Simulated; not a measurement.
# Pd2H8Cs4, r2SCAN: a self-consistent calculation at fixed positions

Program: an electronic-structure code (development build), plane waves with its own PAW datasets. The cell is a known structure type with other elements put in, at an estimated volume. It was generated, and needn't be a real material.

## Input

Lengths are in Å, energies in eV and positions fractional. Keys for the starting density, mixing and convergence are left out.

```yaml
crystal:
  lattice:
    - [6.003605, 0.0, 0.0]
    - [0.0, 6.003605, 0.0]
    - [0.0, 0.0, 8.752467]
  atoms:
    - { symbol: Pd, position: [0.0, 0.0, 0.0] }
    - { symbol: Pd, position: [0.5, 0.5, 0.5] }
    - { symbol: H, position: [0.2023, 0.2023, 0.0] }
    - { symbol: H, position: [0.2977, 0.7023, 0.5] }
    - { symbol: H, position: [0.7977, 0.7977, 0.0] }
    - { symbol: H, position: [0.7023, 0.2977, 0.5] }
    - { symbol: H, position: [0.0, 0.0, 0.1971] }
    - { symbol: H, position: [0.5, 0.5, 0.6971] }
    - { symbol: H, position: [0.5, 0.5, 0.3029] }
    - { symbol: H, position: [0.0, 0.0, 0.8029] }
    - { symbol: Cs, position: [0.0, 0.5, 0.25] }
    - { symbol: Cs, position: [0.0, 0.5, 0.75] }
    - { symbol: Cs, position: [0.5, 0.0, 0.25] }
    - { symbol: Cs, position: [0.5, 0.0, 0.75] }
kpoints:
  mp_grid: { grid: [3, 3, 2], shift: [0.5, 0.5, 0.5] }
magnetization:
  spin_polarized: false
scf:
  occupations: { method: fermi_dirac }
  lower_state_search: "off"
hamiltonian:
  pseudopotentials: { kind: paw }
  xc: r2scan
basis:
  ecutwfc: 500
```

## Result

- Free energy: -36847.3088 eV per cell, -2631.9506 eV per atom (its zero depends on the PAW datasets)
- Energy extrapolated to zero smearing: -36847.3088 eV per cell
- Valence electrons: 80
- k-points at the start of the run: 3
- Spin: not polarised

Electrons near each atom are the smooth valence density's integral over a sphere (radii in Å: Pd 1.40, H 0.66, Cs 1.40). The spheres may overlap, only waves up to 11 Å⁻¹ are summed, and the values aren't ionic charges.

| Atom | Electrons |
|---|---|
| Pd 1 | 17.51 |
| Pd 2 | 17.51 |
| H 3 | 0.66 |
| H 4 | 0.66 |
| H 5 | 0.66 |
| H 6 | 0.66 |
| H 7 | 0.66 |
| H 8 | 0.66 |
| H 9 | 0.66 |
| H 10 | 0.66 |
| Cs 11 | 6.69 |
| Cs 12 | 6.69 |
| Cs 13 | 6.69 |
| Cs 14 | 6.69 |

Long-wave Fourier components of the smooth valence density, as the integral over the cell of the density times exp(-iG·r), in electrons:

| h k l | d, Å | Re | Im |
|---|---|---|---|
| 0 1 1 | 4.951 | 33.0 | 0.00 |
| 0 1 -1 | 4.951 | 33.0 | 0.00 |
| 1 0 1 | 4.951 | 33.0 | 0.00 |
| 1 0 -1 | 4.951 | 33.0 | 0.00 |
| 0 0 2 | 4.376 | 9.11 | 0.00 |
| 1 1 0 | 4.245 | 12.7 | 0.00 |
| 1 -1 0 | 4.245 | 12.7 | 0.00 |
| 1 1 1 | 3.820 | -3.27 | 0.00 |
| 1 1 -1 | 3.820 | -3.27 | 0.00 |
| 1 -1 1 | 3.820 | 3.27 | 0.00 |
| 1 -1 -1 | 3.820 | 3.27 | 0.00 |
| 1 1 2 | 3.047 | 33.7 | 0.00 |
| 1 1 -2 | 3.047 | 33.7 | 0.00 |
| 1 -1 2 | 3.047 | 33.7 | 0.00 |

This state isn't known to be the ground state.
